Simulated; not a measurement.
# HgCu2I4, PBE: a self-consistent calculation at fixed positions

Program: an electronic-structure code (development build), plane waves with its own PAW datasets. The cell matches entry 1010460 of the Crystallography Open Database, at 0.978 times its volume per atom.

## Input

Lengths are in Å, energies in eV and positions fractional. Keys for the starting density, mixing and convergence are left out.

```yaml
crystal:
  lattice:
    - [6.034017, 0.0, 0.0]
    - [0.0, 6.034017, 0.0]
    - [0.0, 0.0, 6.088601]
  atoms:
    - { symbol: Hg, position: [0.0, 0.0, 0.0] }
    - { symbol: Cu, position: [0.0, 0.5, 0.5] }
    - { symbol: Cu, position: [0.5, 0.0, 0.5] }
    - { symbol: I, position: [0.255, 0.255, 0.275] }
    - { symbol: I, position: [0.255, 0.745, 0.725] }
    - { symbol: I, position: [0.745, 0.745, 0.275] }
    - { symbol: I, position: [0.745, 0.255, 0.725] }
kpoints:
  mp_grid: { grid: [3, 3, 3], shift: [0.0, 0.0, 0.0] }
magnetization:
  spin_polarized: false
scf:
  occupations: { method: fermi_dirac }
  lower_state_search: "off"
hamiltonian:
  pseudopotentials: { kind: paw }
  xc: pbe
basis:
  ecutwfc: 420
```

## Result

- Free energy: -57116.5512 eV per cell, -8159.5073 eV per atom (its zero depends on the PAW datasets)
- Energy extrapolated to zero smearing: -57116.5487 eV per cell
- Valence electrons: 126
- k-points at the start of the run: 6
- Spin: not polarised

Electrons near each atom are the smooth valence density's integral over a sphere (radii in Å: Hg 1.40, Cu 1.40, I 1.40). The spheres may overlap, only waves up to 11 Å⁻¹ are summed, and the values aren't ionic charges.

| Atom | Electrons |
|---|---|
| Hg 1 | 18.64 |
| Cu 2 | 18.63 |
| Cu 3 | 18.63 |
| I 4 | 15.21 |
| I 5 | 15.21 |
| I 6 | 15.21 |
| I 7 | 15.21 |

Long-wave Fourier components of the smooth valence density, as the integral over the cell of the density times exp(-iG·r), in electrons:

| h k l | d, Å | Re | Im |
|---|---|---|---|
| 0 0 1 | 6.089 | -26.9 | 0.00 |
| 0 1 0 | 6.034 | 15.6 | 0.00 |
| 1 0 0 | 6.034 | 15.6 | 0.00 |
| 0 1 1 | 4.286 | 15.7 | 0.00 |
| 0 1 -1 | 4.286 | 15.7 | 0.00 |
| 1 0 1 | 4.286 | 15.7 | 0.00 |
| 1 0 -1 | 4.286 | 15.7 | 0.00 |
| 1 1 0 | 4.267 | -17.3 | 0.00 |
| 1 -1 0 | 4.267 | -17.3 | 0.00 |
| 1 1 1 | 3.494 | 45.0 | 44.9 |
| 1 1 -1 | 3.494 | 45.0 | -44.9 |
| 1 -1 1 | 3.494 | 45.0 | -44.9 |
| 1 -1 -1 | 3.494 | 45.0 | 44.9 |
| 0 0 2 | 3.044 | 3.08 | 0.00 |

This state isn't known to be the ground state.
